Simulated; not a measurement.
# Cr3Mo3Ti3, a composed functional: a self-consistent calculation at fixed positions

Program: an electronic-structure code (development build), plane waves with its own PAW datasets. The cell is a known structure type with other elements put in, at an estimated volume. It was generated, and needn't be a real material.

## Input

Lengths are in Å, energies in eV and positions fractional. Keys for the starting density, mixing and convergence are left out.

```yaml
crystal:
  lattice:
    - [6.33368242, 0.0, 0.0]
    - [-3.16684121, 5.48513075, 0.0]
    - [0.0, 0.0, 3.2556148]
  atoms:
    - { symbol: Cr, position: [0.2536, 0.0, 0.0] }
    - { symbol: Cr, position: [0.7464, 0.7464, 0.0] }
    - { symbol: Cr, position: [0.0, 0.2536, 0.0] }
    - { symbol: Mo, position: [0.3333, 0.6667, 0.0] }
    - { symbol: Mo, position: [0.6667, 0.3333, 0.0] }
    - { symbol: Ti, position: [0.5937, 0.0, 0.5] }
    - { symbol: Ti, position: [0.4063, 0.4063, 0.5] }
    - { symbol: Ti, position: [0.0, 0.5937, 0.5] }
    - { symbol: Mo, position: [0.0, 0.0, 0.5] }
kpoints:
  mp_grid: { grid: [4, 4, 6], shift: [0.0, 0.0, 0.5] }
magnetization:
  spin_polarized: false
scf:
  occupations: { method: fermi_dirac, width: 0.1398 }
  lower_state_search: "off"
hamiltonian:
  pseudopotentials: { kind: paw }
  xc: { exchange: rpw86, correlation: lyp }
basis:
  ecutwfc: 420
```

## Result

- Free energy: -32743.4068 eV per cell, -3638.1563 eV per atom (its zero depends on the PAW datasets)
- Energy extrapolated to zero smearing: -32743.0362 eV per cell
- Valence electrons: 120
- k-points at the start of the run: 21
- Spin: not polarised

Electrons near each atom are the smooth valence density's integral over a sphere (radii in Å: Cr 1.40, Mo 1.40, Ti 1.40). The spheres may overlap, only waves up to 11 Å⁻¹ are summed, and the values aren't ionic charges.

| Atom | Electrons |
|---|---|
| Cr 1 | 14.45 |
| Cr 2 | 14.45 |
| Cr 3 | 14.45 |
| Mo 4 | 13.48 |
| Mo 5 | 13.48 |
| Ti 6 | 11.64 |
| Ti 7 | 11.64 |
| Ti 8 | 11.64 |
| Mo 9 | 13.91 |

Long-wave Fourier components of the smooth valence density, as its integral over the cell times exp(-iG·r), in electrons:

| h k l | d, Å | Re | Im |
|---|---|---|---|
| 0 1 0 | 5.485 | 4.98 | 0.00 |
| 1 0 0 | 5.485 | 4.98 | 0.00 |
| 1 -1 0 | 5.485 | 4.97 | 0.00 |
| 0 0 1 | 3.256 | 14.9 | 0.00 |
| 1 1 0 | 3.167 | 4.63 | -4.40 |
| 1 -2 0 | 3.167 | 4.63 | -4.40 |
| 2 -1 0 | 3.167 | 4.63 | 4.40 |
| 0 1 1 | 2.800 | -1.28 | 0.00 |
| 0 1 -1 | 2.800 | -1.28 | 0.00 |
| 1 0 1 | 2.800 | -1.28 | 0.00 |
| 1 0 -1 | 2.800 | -1.28 | 0.00 |
| 1 -1 1 | 2.800 | -1.29 | 0.00 |
| 1 -1 -1 | 2.800 | -1.29 | 0.00 |
| 0 2 0 | 2.743 | 3.22 | 0.00 |

This state isn't known to be the ground state.
